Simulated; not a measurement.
# MgRh6As3, PBE: a self-consistent calculation at fixed positions

Program: an electronic-structure code (development build), plane waves with its own PAW datasets. The cell is a crystal's, with a point defect. It was generated, and needn't be a real material.

## Input

Lengths are in Å, energies in eV and positions fractional. Keys for the starting density, mixing and convergence are left out.

```yaml
crystal:
  lattice:
    - [3.645705, 6.323809, 0.002542]
    - [-3.649599, 6.326057, -0.000298]
    - [0.001411, 0.000643, 3.624713]
  atoms:
    - { symbol: Mg, position: [0.036008, 0.000394, 0.060894] }
    - { symbol: Rh, position: [0.504379, 0.981072, 0.022975] }
    - { symbol: Rh, position: [0.934576, 0.503652, 0.00062] }
    - { symbol: Rh, position: [0.522641, 0.554686, 0.974181] }
    - { symbol: Rh, position: [0.192729, 0.605634, 0.489863] }
    - { symbol: Rh, position: [0.568447, 0.204042, 0.450346] }
    - { symbol: Rh, position: [0.237353, 0.135364, 0.544355] }
    - { symbol: As, position: [0.301553, 0.346133, 0.038791] }
    - { symbol: As, position: [0.375214, 0.799482, 0.456854] }
    - { symbol: As, position: [0.784705, 0.832745, 0.464849] }
kpoints:
  mp_grid: { grid: [3, 3, 5], shift: [0.0, 0.5, 0.0] }
magnetization:
  spin_polarized: false
scf:
  occupations: { method: fermi_dirac }
  lower_state_search: "off"
hamiltonian:
  pseudopotentials: { kind: paw }
  xc: pbe
basis:
  ecutwfc: 420
```

## Result

- Free energy: -54909.1710 eV per cell, -5490.9171 eV per atom (its zero depends on the PAW datasets)
- Energy extrapolated to zero smearing: -54909.0367 eV per cell
- Valence electrons: 157
- k-points at the start of the run: 23
- Spin: not polarised

Electrons near each atom are the smooth valence density's integral over a sphere (radii in Å: Mg 1.40, Rh 1.40, As 1.40). The spheres may overlap, only waves up to 11 Å⁻¹ are summed, and the values aren't ionic charges.

| Atom | Electrons |
|---|---|
| Mg 1 | 8.87 |
| Rh 2 | 16.82 |
| Rh 3 | 16.11 |
| Rh 4 | 16.26 |
| Rh 5 | 16.49 |
| Rh 6 | 16.58 |
| Rh 7 | 16.78 |
| As 8 | 15.05 |
| As 9 | 14.92 |
| As 10 | 14.31 |

Long-wave Fourier components of the smooth valence density, as its integral over the cell times exp(-iG·r), in electrons:

| h k l | d, Å | Re | Im |
|---|---|---|---|
| 1 1 0 | 6.325 | -22.8 | 10.1 |
| 0 1 0 | 6.321 | 0.07 | 4.04 |
| 1 0 0 | 6.318 | -25.7 | -25.5 |
| 1 2 0 | 3.652 | -0.21 | 3.40 |
| 2 1 0 | 3.650 | -12.4 | -5.58 |
| 1 -1 0 | 3.648 | -1.22 | -1.32 |
| 0 0 1 | 3.625 | -3.05 | -12.1 |
| 2 2 0 | 3.163 | 3.38 | -10.7 |
| 0 2 0 | 3.161 | 12.4 | -8.55 |
| 2 0 0 | 3.159 | 6.21 | 4.68 |
| 1 1 1 | 3.145 | 1.89 | -15.4 |
| 1 0 1 | 3.145 | 2.23 | 11.6 |
| 0 1 -1 | 3.145 | -20.5 | -4.93 |
| 1 1 -1 | 3.144 | -13.0 | -14.8 |

This state isn't known to be the ground state.
